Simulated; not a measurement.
# Sn2Sr2Li4S8Lu4Sc4B8, r2SCAN: a self-consistent calculation at fixed positions

Program: an electronic-structure code (development build), plane waves with its own PAW datasets. The cell is a stack of two films. It was generated, and needn't be a real material.

## Input

Lengths are in Å, energies in eV and positions fractional. Keys for the starting density, mixing and convergence are left out.

```yaml
crystal:
  lattice:
    - [6.275133, 0.036665, -0.094247]
    - [-0.487483, 6.037163, -0.043002]
    - [-0.229708, -0.129929, 15.418137]
  atoms:
    - { symbol: Sn, position: [0.081657, 0.329651, 0.069382] }
    - { symbol: Sn, position: [0.566723, 0.818954, 0.367059] }
    - { symbol: Sr, position: [0.582008, 0.823919, 0.052947] }
    - { symbol: Sr, position: [0.091253, 0.302368, 0.355821] }
    - { symbol: Li, position: [0.115221, 0.812176, 0.215272] }
    - { symbol: Li, position: [0.598946, 0.313102, 0.507266] }
    - { symbol: Li, position: [0.592831, 0.298871, 0.20564] }
    - { symbol: Li, position: [0.05448, 0.808795, 0.512351] }
    - { symbol: S, position: [0.90757, 0.146639, 0.183815] }
    - { symbol: S, position: [0.413417, 0.651475, 0.476818] }
    - { symbol: S, position: [0.045607, 0.707923, 0.058957] }
    - { symbol: S, position: [0.546547, 0.195452, 0.361227] }
    - { symbol: S, position: [0.433836, 0.665833, 0.23281] }
    - { symbol: S, position: [0.923494, 0.134003, 0.530477] }
    - { symbol: S, position: [0.45569, 0.266319, 0.060942] }
    - { symbol: S, position: [0.945027, 0.759042, 0.361847] }
    - { symbol: Lu, position: [0.12269, 0.313331, 0.888938] }
    - { symbol: Lu, position: [0.621611, 0.809235, 0.710844] }
    - { symbol: Lu, position: [0.2599, 0.803085, 0.887062] }
    - { symbol: Lu, position: [0.786144, 0.294038, 0.708941] }
    - { symbol: Sc, position: [0.615499, 0.480781, 0.88847] }
    - { symbol: Sc, position: [0.115496, 0.6629, 0.712374] }
    - { symbol: Sc, position: [0.776948, 0.995977, 0.890709] }
    - { symbol: Sc, position: [0.269923, 0.139421, 0.704914] }
    - { symbol: B, position: [0.903892, 0.671241, 0.829788] }
    - { symbol: B, position: [0.408972, 0.463344, 0.762974] }
    - { symbol: B, position: [0.46339, 0.169049, 0.951186] }
    - { symbol: B, position: [0.993982, 0.949119, 0.654703] }
    - { symbol: B, position: [0.979275, 0.965003, 0.773969] }
    - { symbol: B, position: [0.514712, 0.170789, 0.830794] }
    - { symbol: B, position: [0.39593, 0.458436, 0.645481] }
    - { symbol: B, position: [0.902333, 0.649537, 0.948741] }
kpoints:
  mp_grid: { grid: [3, 3, 2], shift: [0.0, 0.0, 0.0] }
magnetization:
  spin_polarized: false
scf:
  occupations: { method: fermi_dirac, width: 0.0591 }
  lower_state_search: "off"
hamiltonian:
  pseudopotentials: { kind: paw }
  xc: r2scan
basis:
  ecutwfc: 500
```

## Result

- Free energy: -96056.0787 eV per cell, -3001.7525 eV per atom (its zero depends on the PAW datasets)
- Energy extrapolated to zero smearing: -96055.9962 eV per cell
- Valence electrons: 276
- k-points at the start of the run: 10
- Spin: not polarised

Electrons near each atom are the smooth valence density's integral over a sphere (radii in Å: Sn 1.40, Sr 1.40, Li 1.40, S 1.32, Lu 1.40, Sc 1.40, B 1.15). The spheres may overlap, only waves up to 11 Å⁻¹ are summed, and the values aren't ionic charges.

| Atom | Electrons |
|---|---|
| Sn 1 | 12.56 |
| Sn 2 | 12.63 |
| Sr 3 | 8.14 |
| Sr 4 | 7.97 |
| Li 5 | 2.86 |
| Li 6 | 2.82 |
| Li 7 | 2.92 |
| Li 8 | 2.93 |
| S 9 | 5.45 |
| S 10 | 5.48 |
| S 11 | 5.58 |
| S 12 | 5.48 |
| S 13 | 5.45 |
| S 14 | 5.27 |
| S 15 | 5.67 |
| S 16 | 5.40 |
| Lu 17 | 23.13 |
| Lu 18 | 23.04 |
| Lu 19 | 23.13 |
| Lu 20 | 22.98 |
| Sc 21 | 10.21 |
| Sc 22 | 10.06 |
| Sc 23 | 10.03 |
| Sc 24 | 10.06 |
| B 25 | 3.01 |
| B 26 | 2.94 |
| B 27 | 3.20 |
| B 28 | 2.95 |
| B 29 | 3.07 |
| B 30 | 2.93 |
| B 31 | 2.67 |
| B 32 | 3.11 |

Long-wave Fourier components of the smooth valence density, as its integral over the cell times exp(-iG·r), in electrons:

| h k l | d, Å | Re | Im |
|---|---|---|---|
| 0 0 1 | 15.411 | 38.5 | 75.3 |
| 0 0 2 | 7.706 | -32.9 | 37.7 |
| 1 0 0 | 6.255 | 3.04 | -0.83 |
| 0 1 0 | 6.039 | 3.07 | 0.54 |
| 1 0 -1 | 5.860 | 20.6 | -30.2 |
| 1 0 1 | 5.734 | 8.47 | -21.3 |
| 0 1 -1 | 5.655 | -9.16 | -8.93 |
| 0 1 1 | 5.591 | -5.93 | -6.21 |
| 0 0 3 | 5.137 | 24.2 | -19.6 |
| 1 0 -2 | 4.932 | -15.8 | -21.1 |
| 0 1 -2 | 4.792 | 7.38 | -4.40 |
| 1 0 2 | 4.784 | 32.1 | -23.8 |
| 0 1 2 | 4.715 | -16.8 | -2.10 |
| 1 -1 0 | 4.518 | -12.6 | 45.1 |

This state isn't known to be the ground state.
